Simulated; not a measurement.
# B3N6LiSr4, r2SCAN: a self-consistent calculation at fixed positions

Program: an electronic-structure code (development build), plane waves with its own PAW datasets. The cell is strained, with displaced atoms. It was generated, and needn't be a real material.

## Input

Lengths are in Å, energies in eV and positions fractional. Keys for the starting density, mixing and convergence are left out.

```yaml
crystal:
  lattice:
    - [-3.793497, 3.785717, 3.781133]
    - [3.785025, -3.781278, 3.768224]
    - [3.785982, 3.773764, -3.776695]
  atoms:
    - { symbol: B, position: [0.009184, 0.497111, 0.506333] }
    - { symbol: B, position: [0.486476, 0.979035, 0.485495] }
    - { symbol: B, position: [0.505296, 0.49591, 0.9895] }
    - { symbol: "N", position: [0.009516, 0.329262, 0.309259] }
    - { symbol: "N", position: [0.317238, 0.968507, 0.302881] }
    - { symbol: "N", position: [0.009306, 0.695724, 0.708502] }
    - { symbol: "N", position: [0.679438, 0.004456, 0.67681] }
    - { symbol: "N", position: [0.312995, 0.311099, 0.003914] }
    - { symbol: "N", position: [0.685216, 0.679516, 0.983858] }
    - { symbol: Li, position: [0.02464, 0.009977, 0.992234] }
    - { symbol: Sr, position: [0.504673, 0.512097, 0.503346] }
    - { symbol: Sr, position: [0.482665, 0.988906, 0.992289] }
    - { symbol: Sr, position: [0.984692, 0.998517, 0.49435] }
    - { symbol: Sr, position: [0.971015, 0.507423, 0.970467] }
kpoints:
  mp_grid: { grid: [4, 4, 4], shift: [0.0, 0.5, 0.5] }
magnetization:
  spin_polarized: false
scf:
  occupations: { method: fermi_dirac }
  lower_state_search: "off"
hamiltonian:
  pseudopotentials: { kind: paw }
  xc: r2scan
basis:
  ecutwfc: 500
```

## Result

- Free energy: -17220.4036 eV per cell, -1230.0288 eV per atom (its zero depends on the PAW datasets)
- Energy extrapolated to zero smearing: -17220.4036 eV per cell
- Valence electrons: 82
- k-points at the start of the run: 32
- Spin: not polarised

Electrons near each atom are the smooth valence density's integral over a sphere (radii in Å: B 1.15, N 1.02, Li 1.40, Sr 1.40). The spheres may overlap, only waves up to 11 Å⁻¹ are summed, and the values aren't ionic charges.

| Atom | Electrons |
|---|---|
| B 1 | 3.72 |
| B 2 | 4.53 |
| B 3 | 3.80 |
| N 4 | 4.99 |
| N 5 | 5.16 |
| N 6 | 4.95 |
| N 7 | 5.08 |
| N 8 | 4.92 |
| N 9 | 5.05 |
| Li 10 | 2.77 |
| Sr 11 | 8.06 |
| Sr 12 | 8.07 |
| Sr 13 | 8.03 |
| Sr 14 | 8.13 |

Long-wave Fourier components of the smooth valence density, as the integral over the cell of the density times exp(-iG·r), in electrons:

| h k l | d, Å | Re | Im |
|---|---|---|---|
| 1 -1 0 | 5.355 | 1.01 | -1.00 |
| 1 0 -1 | 5.352 | 3.67 | -1.64 |
| 1 0 0 | 5.345 | 1.85 | 0.23 |
| 0 0 1 | 5.344 | 2.98 | 2.09 |
| 0 1 0 | 5.340 | 1.96 | 2.53 |
| 0 1 -1 | 5.339 | 1.90 | 1.20 |
| 1 -1 -1 | 3.785 | -6.17 | -3.83 |
| 1 -1 1 | 3.780 | -4.31 | -4.08 |
| 1 1 -1 | 3.775 | -5.96 | -1.22 |
| 2 -1 -1 | 3.094 | -11.2 | -0.94 |
| 2 -1 0 | 3.091 | -9.06 | -0.10 |
| 2 0 -1 | 3.089 | -10.6 | 0.69 |
| 1 0 -2 | 3.088 | -10.0 | -0.85 |
| 1 -2 0 | 3.088 | -11.9 | 1.79 |

This state isn't known to be the ground state.
